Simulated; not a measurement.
# NNaLi2I2O2Cl2, PBE: a self-consistent calculation at fixed positions

Program: an electronic-structure code (development build), plane waves with its own PAW datasets. The cell is a stack of two films. It was generated, and needn't be a real material.

## Input

Lengths are in Å, energies in eV and positions fractional. Keys for the starting density, mixing and convergence are left out.

```yaml
crystal:
  lattice:
    - [3.881659, -0.167651, -0.088669]
    - [0.345479, -7.929176, 0.02939]
    - [-0.144335, -0.023215, 6.119948]
  atoms:
    - { symbol: "N", position: [0.569815, 0.078902, 0.139934] }
    - { symbol: Na, position: [0.067966, 0.575971, 0.14981] }
    - { symbol: Li, position: [0.079474, 0.189507, 0.234058] }
    - { symbol: Li, position: [0.068512, 0.965251, 0.052865] }
    - { symbol: I, position: [0.256098, 0.500779, 0.769138] }
    - { symbol: I, position: [0.750917, 0.254348, 0.469322] }
    - { symbol: O, position: [0.251425, 0.351783, 0.473158] }
    - { symbol: O, position: [0.745959, 0.404309, 0.767782] }
    - { symbol: Cl, position: [0.261204, 0.717492, 0.471667] }
    - { symbol: Cl, position: [0.760506, 0.029961, 0.776821] }
kpoints:
  mp_grid: { grid: [5, 3, 3], shift: [0.0, 0.0, 0.5] }
magnetization:
  spin_polarized: false
scf:
  occupations: { method: fermi_dirac }
  lower_state_search: "off"
hamiltonian:
  pseudopotentials: { kind: paw }
  xc: pbe
basis:
  ecutwfc: 420
```

## Result

- Free energy: -20589.5136 eV per cell, -2058.9514 eV per atom (its zero depends on the PAW datasets)
- Energy extrapolated to zero smearing: -20589.4307 eV per cell
- Valence electrons: 80
- k-points at the start of the run: 23
- Spin: not polarised

Electrons near each atom are the smooth valence density's integral over a sphere (radii in Å: N 1.02, Na 1.40, Li 1.40, I 1.40, O 0.95, Cl 1.28). The spheres may overlap, only waves up to 11 Å⁻¹ are summed, and the values aren't ionic charges.

| Atom | Electrons |
|---|---|
| N 1 | 4.44 |
| Na 2 | 8.48 |
| Li 3 | 3.75 |
| Li 4 | 3.11 |
| I 5 | 15.34 |
| I 6 | 15.32 |
| O 7 | 5.72 |
| O 8 | 5.67 |
| Cl 9 | 6.26 |
| Cl 10 | 6.23 |

Long-wave Fourier components of the smooth valence density, as its integral over the cell times exp(-iG·r), in electrons:

| h k l | d, Å | Re | Im |
|---|---|---|---|
| 0 1 0 | 7.907 | -18.6 | -18.5 |
| 0 0 1 | 6.115 | -12.0 | 7.61 |
| 0 1 1 | 4.862 | 4.80 | 1.72 |
| 0 1 -1 | 4.813 | 3.20 | 23.1 |
| 0 2 0 | 3.953 | 7.28 | -3.43 |
| 1 0 0 | 3.868 | 6.13 | -3.26 |
| 1 1 0 | 3.600 | 11.4 | 21.2 |
| 1 -1 0 | 3.361 | -21.3 | 14.4 |
| 1 0 -1 | 3.340 | 3.01 | 1.11 |
| 0 2 1 | 3.336 | 12.8 | 7.31 |
| 0 2 -1 | 3.304 | 32.9 | -22.9 |
| 1 0 1 | 3.201 | 4.08 | -8.73 |
| 1 1 -1 | 3.156 | -6.51 | -3.44 |
| 0 0 2 | 3.057 | -3.77 | 0.27 |

This state isn't known to be the ground state.
